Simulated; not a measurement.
# AgCl6, a composed functional: a self-consistent calculation at fixed positions

Program: an electronic-structure code (development build), plane waves with its own PAW datasets. The system is an isolated atom, molecule or cluster in a periodic box.

## Input

Lengths are in Å, energies in eV and positions fractional. Keys for the starting density, mixing and convergence are left out.

```yaml
crystal:
  lattice:
    - [13.116562, 0.0, 0.0]
    - [0.0, 13.034258, 0.0]
    - [0.0, 0.0, 13.867181]
  atoms:
    - { symbol: Ag, position: [0.502339568, 0.498403436, 0.499083208] }
    - { symbol: Cl, position: [0.470089599, 0.47392176, 0.341680775] }
    - { symbol: Cl, position: [0.596840449, 0.636484944, 0.460974629] }
    - { symbol: Cl, position: [0.529817666, 0.524518589, 0.658319225] }
    - { symbol: Cl, position: [0.398758137, 0.363515056, 0.535667243] }
    - { symbol: Cl, position: [0.638765936, 0.398210767, 0.49147231] }
    - { symbol: Cl, position: [0.361234064, 0.599840036, 0.511430545] }
kpoints:
  mp_grid: { grid: [1, 1, 1], shift: [0, 0, 0] }
magnetization:
  spin_polarized: false
scf:
  occupations: { method: fermi_dirac, width: 0.0248 }
hamiltonian:
  pseudopotentials: { kind: paw }
  xc:
    exchange: hjs_pbesol
    correlation: pbesol
    exx: { coeff: 0.292, omega: 0.292 }
basis:
  ecutwfc: 420
```

## Result

- Free energy: -13951.4817 eV per cell, -1993.0688 eV per atom (its zero depends on the PAW datasets)
- Valence electrons: 61
- k-points at the start of the run: 1
- Spin: not polarised

Electrons near each atom are the smooth valence density's integral over a sphere (radii in Å: Ag 1.40, Cl 1.28). The spheres may overlap, only waves up to 11 Å⁻¹ are summed, and the values aren't ionic charges.

| Atom | Electrons |
|---|---|
| Ag 1 | 18.72 |
| Cl 2 | 6.11 |
| Cl 3 | 6.11 |
| Cl 4 | 6.10 |
| Cl 5 | 6.09 |
| Cl 6 | 6.13 |
| Cl 7 | 6.08 |

Long-wave Fourier components of the smooth valence density, as its integral over the cell times exp(-iG·r), in electrons:

| h k l | d, Å | Re | Im |
|---|---|---|---|
| 0 0 1 | 13.867 | -52.6 | -0.12 |
| 1 0 0 | 13.117 | -51.4 | 0.12 |
| 0 1 0 | 13.034 | -51.4 | -0.32 |
| 1 0 1 | 9.529 | 44.0 | 0.05 |
| 1 0 -1 | 9.529 | 43.3 | -0.27 |
| 0 1 1 | 9.497 | 43.9 | 0.39 |
| 0 1 -1 | 9.497 | 43.7 | 0.23 |
| 1 1 0 | 9.246 | 43.9 | 0.07 |
| 1 -1 0 | 9.246 | 44.4 | -0.34 |
| 1 1 1 | 7.693 | -36.8 | -0.10 |
| 1 1 -1 | 7.693 | -37.7 | -0.04 |
| 1 -1 1 | 7.693 | -36.9 | 0.13 |
| 1 -1 -1 | 7.693 | -37.2 | 0.53 |
| 0 0 2 | 6.934 | 35.2 | 0.21 |

This state isn't known to be the ground state.
